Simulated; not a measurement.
# Cs2NaVCl6, PBE: a self-consistent calculation at fixed positions

Program: an electronic-structure code (development build), plane waves with its own PAW datasets. The cell is strained, with displaced atoms. It was generated, and needn't be a real material.

## Input

Lengths are in Å, energies in eV and positions fractional. Keys for the starting density, mixing and convergence are left out.

```yaml
crystal:
  lattice:
    - [-0.001176, 4.996039, 4.994807]
    - [4.99751, -0.000447, 4.994078]
    - [4.99335, 4.991149, 0.003714]
  atoms:
    - { symbol: Cs, position: [0.246802, 0.2528, 0.253911] }
    - { symbol: Cs, position: [0.748763, 0.746166, 0.76038] }
    - { symbol: Na, position: [0.497873, 0.498203, 0.505183] }
    - { symbol: V, position: [0.998404, 0.004349, 0.994661] }
    - { symbol: Cl, position: [0.229804, 0.753224, 0.769632] }
    - { symbol: Cl, position: [0.768405, 0.229676, 0.771795] }
    - { symbol: Cl, position: [0.765698, 0.235026, 0.236632] }
    - { symbol: Cl, position: [0.223793, 0.762529, 0.243126] }
    - { symbol: Cl, position: [0.764604, 0.765557, 0.235242] }
    - { symbol: Cl, position: [0.230594, 0.239523, 0.763249] }
kpoints:
  mp_grid: { grid: [3, 3, 3], shift: [0.0, 0.0, 0.5] }
magnetization:
  spin_polarized: false
scf:
  occupations: { method: fermi_dirac }
  lower_state_search: "off"
hamiltonian:
  pseudopotentials: { kind: paw }
  xc: pbe
basis:
  ecutwfc: 420
```

## Result

- Free energy: -22233.2944 eV per cell, -2223.3294 eV per atom (its zero depends on the PAW datasets)
- Energy extrapolated to zero smearing: -22233.1196 eV per cell
- Valence electrons: 82
- k-points at the start of the run: 14
- Spin: not polarised

Electrons near each atom are the smooth valence density's integral over a sphere (radii in Å: Cs 1.40, Na 1.40, V 1.40, Cl 1.28). The spheres may overlap, only waves up to 11 Å⁻¹ are summed, and the values aren't ionic charges.

| Atom | Electrons |
|---|---|
| Cs 1 | 6.70 |
| Cs 2 | 6.70 |
| Na 3 | 8.38 |
| V 4 | 12.32 |
| Cl 5 | 6.27 |
| Cl 6 | 6.30 |
| Cl 7 | 6.27 |
| Cl 8 | 6.27 |
| Cl 9 | 6.28 |
| Cl 10 | 6.28 |

Long-wave Fourier components of the smooth valence density, as the integral over the cell of the density times exp(-iG·r), in electrons:

| h k l | d, Å | Re | Im |
|---|---|---|---|
| 1 0 0 | 5.769 | 7.45 | 0.07 |
| 0 1 0 | 5.768 | 5.73 | -0.32 |
| 1 1 1 | 5.768 | 6.32 | 0.26 |
| 0 0 1 | 5.762 | 6.71 | 0.52 |
| 0 1 1 | 4.996 | 17.9 | -0.18 |
| 1 0 1 | 4.994 | 18.1 | 1.08 |
| 1 1 0 | 4.993 | 17.9 | 0.92 |
| 1 -1 0 | 3.534 | 15.8 | 0.92 |
| 1 2 1 | 3.533 | 15.7 | -0.53 |
| 2 1 1 | 3.532 | 15.9 | 0.19 |
| 1 0 -1 | 3.530 | 15.8 | 0.82 |
| 1 1 2 | 3.530 | 15.7 | -0.05 |
| 0 1 -1 | 3.529 | 15.7 | 0.18 |
| 0 2 1 | 3.014 | 1.58 | -0.21 |

This state isn't known to be the ground state.
